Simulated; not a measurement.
# Ag2Hg2As2S5, RPBE with spin-orbit coupling: a self-consistent calculation at fixed positions

Program: an electronic-structure code (development build), plane waves with its own PAW datasets. The cell is a crystal's, with a point defect. It was generated, and needn't be a real material.

## Input

Lengths are in Å, energies in eV and positions fractional. Keys for the starting density, mixing and convergence are left out.

```yaml
crystal:
  lattice:
    - [-7.253086, 0.235785, -0.259908]
    - [-1.05154, -5.434582, 2.970433]
    - [-1.395672, 5.618954, 3.154829]
  atoms:
    - { symbol: Ag, position: [0.753511, 0.002242, 0.051282] }
    - { symbol: Ag, position: [0.240748, 0.015896, 0.989561] }
    - { symbol: Hg, position: [0.220564, 0.717722, 0.338398] }
    - { symbol: Hg, position: [0.735818, 0.352289, 0.698624] }
    - { symbol: As, position: [0.693261, 0.670427, 0.365615] }
    - { symbol: As, position: [0.223905, 0.352595, 0.670054] }
    - { symbol: S, position: [0.560447, 0.418694, 0.436325] }
    - { symbol: S, position: [0.009403, 0.191954, 0.748622] }
    - { symbol: S, position: [0.512094, 0.775412, 0.191637] }
    - { symbol: S, position: [0.550067, 0.022331, 0.757241] }
    - { symbol: S, position: [0.056982, 0.745463, 0.007298] }
kpoints:
  mp_grid: { grid: [3, 4, 4], shift: [0.5, 0.0, 0.0] }
magnetization:
  noncollinear: true
  spin_orbit: true
scf:
  occupations: { method: fermi_dirac, width: 0.0589 }
hamiltonian:
  pseudopotentials: { kind: paw_fr }
  xc: rpbe
basis:
  ecutwfc: 420
```

## Result

- Free energy: -57188.5775 eV per cell, -5198.9616 eV per atom (its zero depends on the PAW datasets)
- Energy extrapolated to zero smearing: -57188.5690 eV per cell
- Valence electrons: 138
- k-points at the start of the run: 26
- Spin: spinor wavefunctions, with every site's spin moment under 0.01 μB

Electrons near each atom are the smooth valence density's integral over a sphere (radii in Å: Ag 1.40, Hg 1.40, As 1.40, S 1.32). The spheres may overlap, only waves up to 11 Å⁻¹ are summed, and the values aren't ionic charges.

| Atom | Electrons |
|---|---|
| Ag 1 | 18.03 |
| Ag 2 | 18.08 |
| Hg 3 | 18.63 |
| Hg 4 | 18.67 |
| As 5 | 14.37 |
| As 6 | 14.20 |
| S 7 | 5.50 |
| S 8 | 5.65 |
| S 9 | 5.58 |
| S 10 | 5.35 |
| S 11 | 5.46 |

Long-wave Fourier components of the smooth valence density, as its integral over the cell times exp(-iG·r), in electrons:

| h k l | d, Å | Re | Im |
|---|---|---|---|
| 1 0 0 | 6.826 | -4.23 | 1.29 |
| 0 1 -1 | 5.516 | -4.21 | 5.45 |
| 0 0 1 | 5.494 | 5.21 | 2.17 |
| 0 1 0 | 5.328 | 8.14 | 4.18 |
| 1 0 1 | 5.165 | 4.50 | 4.75 |
| 1 1 0 | 4.874 | 11.8 | -7.73 |
| 1 -1 1 | 4.393 | 3.51 | -2.03 |
| 1 1 -1 | 4.194 | -10.1 | 10.4 |
| 1 -1 0 | 3.745 | -5.53 | -1.39 |
| 1 0 -1 | 3.735 | 9.55 | -7.06 |
| 2 0 1 | 3.435 | -6.70 | 8.90 |
| 2 0 0 | 3.413 | -58.5 | -25.8 |
| 2 1 0 | 3.299 | 2.42 | 8.45 |
| 1 1 1 | 3.268 | 1.76 | -1.97 |

This state isn't known to be the ground state.
